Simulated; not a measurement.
# La2Os4, r2SCAN with spin-orbit coupling: a self-consistent calculation at fixed positions

Program: an electronic-structure code (development build), plane waves with its own PAW datasets. The cell matches entry 1537874 of the Crystallography Open Database, at 0.974 times its volume per atom.

## Input

Lengths are in Å, energies in eV and positions fractional. Keys for the starting density, mixing and convergence are left out.

```yaml
crystal:
  lattice:
    - [0.0, 3.833924, 3.833924]
    - [3.833924, 0.0, 3.833924]
    - [3.833924, 3.833924, 0.0]
  atoms:
    - { symbol: La, position: [0.0, 0.0, 0.0] }
    - { symbol: La, position: [0.25, 0.25, 0.25] }
    - { symbol: Os, position: [0.625, 0.625, 0.625], spin: 2, spin_axis: [0.70711, 0.70711, 0.0] }
    - { symbol: Os, position: [0.125, 0.625, 0.625], spin: 2, spin_axis: [0.70711, 0.70711, 0.0] }
    - { symbol: Os, position: [0.625, 0.625, 0.125], spin: 2, spin_axis: [0.70711, 0.70711, 0.0] }
    - { symbol: Os, position: [0.625, 0.125, 0.625], spin: 2, spin_axis: [0.70711, 0.70711, 0.0] }
kpoints:
  mp_grid: { grid: [4, 4, 4], shift: [0.0, 0.0, 0.0] }
magnetization:
  noncollinear: true
  spin_orbit: true
scf:
  occupations: { method: gaussian, width: 0.0345 }
hamiltonian:
  pseudopotentials: { kind: paw_fr }
  xc: r2scan
basis:
  ecutwfc: 500
```

## Result

- Free energy: -57993.5008 eV per cell, -9665.5835 eV per atom (its zero depends on the PAW datasets)
- Energy extrapolated to zero smearing: -57993.4962 eV per cell
- Valence electrons: 86
- k-points at the start of the run: 18
- Spin: spinor wavefunctions
- Total spin moment of the cell: about (0.3, 0.3, 0.0) μB

Electrons near each atom are the smooth valence density's integral over a sphere (radii in Å: La 1.40, Os 1.40). The spheres may overlap, only waves up to 11 Å⁻¹ are summed, and the values aren't ionic charges. The spin moments are the program's own, under a smooth weight round each atom that overlaps its neighbours', so an atom can show some of a neighbour's spin and they needn't add up to the total.

| Atom | Electrons | Spin moment (x, y, z), μB |
|---|---|---|
| La 1 | 8.43 | 0.00, 0.00, 0.00 |
| La 2 | 8.43 | 0.00, 0.00, 0.00 |
| Os 3 | 14.98 | 0.08, 0.08, 0.01 |
| Os 4 | 14.98 | 0.06, 0.06, 0.00 |
| Os 5 | 14.98 | 0.08, 0.08, -0.01 |
| Os 6 | 14.98 | 0.06, 0.06, 0.00 |

Long-wave Fourier components of the smooth valence density, as its integral over the cell times exp(-iG·r), in electrons:

| h k l | d, Å | Re | Im |
|---|---|---|---|
| 0 1 0 | 4.427 | -10.6 | 10.6 |
| 1 0 0 | 4.427 | -10.6 | 10.6 |
| 0 0 1 | 4.427 | -10.6 | 10.6 |
| 1 1 1 | 4.427 | -10.6 | -10.6 |
| 0 1 -1 | 2.711 | 6.41 | 0.00 |
| 1 0 -1 | 2.711 | 6.41 | 0.00 |
| 1 2 1 | 2.711 | 6.41 | 0.00 |
| 1 -1 0 | 2.711 | 6.41 | 0.00 |
| 2 1 1 | 2.711 | 6.41 | 0.00 |
| 1 1 2 | 2.711 | 6.41 | 0.00 |
| 0 2 1 | 2.312 | 11.5 | 11.5 |
| 2 0 1 | 2.312 | 11.5 | 11.5 |
| 1 1 -1 | 2.312 | 11.5 | -11.5 |
| 1 2 0 | 2.312 | 11.5 | 11.5 |

This state isn't known to be the ground state.
